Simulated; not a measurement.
# Se2Sn4, PBE: a self-consistent calculation at fixed positions

Program: an electronic-structure code (development build), plane waves with its own PAW datasets. The cell is a known structure type with other elements put in, at an estimated volume. It was generated, and needn't be a real material.

## Input

Lengths are in Å, energies in eV and positions fractional. Keys for the starting density, mixing and convergence are left out.

```yaml
crystal:
  lattice:
    - [0.0, 4.730023, 0.0]
    - [4.730023, 0.0, 0.0]
    - [2.365011, 2.365011, -7.391395]
  atoms:
    - { symbol: Se, position: [0.875, 0.125, 0.75] }
    - { symbol: Se, position: [0.125, 0.875, 0.25] }
    - { symbol: Sn, position: [0.54103, 0.29103, 0.41794] }
    - { symbol: Sn, position: [0.29103, 0.54103, 0.91794] }
    - { symbol: Sn, position: [0.45897, 0.70897, 0.58206] }
    - { symbol: Sn, position: [0.70897, 0.45897, 0.08206] }
kpoints:
  mp_grid: { grid: [4, 4, 3], shift: [0.5, 0.5, 0.0] }
magnetization:
  spin_polarized: false
scf:
  occupations: { method: fermi_dirac, width: 0.0758 }
  lower_state_search: "off"
hamiltonian:
  pseudopotentials: { kind: paw }
  xc: pbe
basis:
  ecutwfc: 420
```

## Result

- Free energy: -35032.0712 eV per cell, -5838.6785 eV per atom (its zero depends on the PAW datasets)
- Energy extrapolated to zero smearing: -35032.0447 eV per cell
- Valence electrons: 88
- k-points at the start of the run: 16
- Spin: not polarised

Electrons near each atom are the smooth valence density's integral over a sphere (radii in Å: Se 1.40, Sn 1.40). The spheres may overlap, only waves up to 11 Å⁻¹ are summed, and the values aren't ionic charges.

| Atom | Electrons |
|---|---|
| Se 1 | 14.78 |
| Se 2 | 14.78 |
| Sn 3 | 12.40 |
| Sn 4 | 12.40 |
| Sn 5 | 12.40 |
| Sn 6 | 12.40 |

Long-wave Fourier components of the smooth valence density, as its integral over the cell times exp(-iG·r), in electrons:

| h k l | d, Å | Re | Im |
|---|---|---|---|
| 0 1 0 | 4.505 | -7.12 | 0.00 |
| 0 1 1 | 4.505 | -7.12 | 0.00 |
| 1 0 0 | 4.505 | -7.12 | 0.00 |
| 1 0 1 | 4.505 | 7.12 | 0.00 |
| 0 0 2 | 3.696 | -5.02 | 0.00 |
| 0 1 2 | 3.412 | -17.0 | 0.00 |
| 0 1 -1 | 3.412 | -17.0 | 0.00 |
| 1 0 2 | 3.412 | -17.0 | 0.00 |
| 1 0 -1 | 3.412 | 17.0 | 0.00 |
| 1 -1 1 | 3.047 | -38.2 | 0.00 |
| 1 -1 -1 | 3.047 | 38.2 | 0.00 |
| 1 1 0 | 3.047 | 38.2 | 0.00 |
| 1 1 2 | 3.047 | -38.2 | 0.00 |
| 0 1 3 | 2.507 | -30.2 | 0.00 |

This state isn't known to be the ground state.
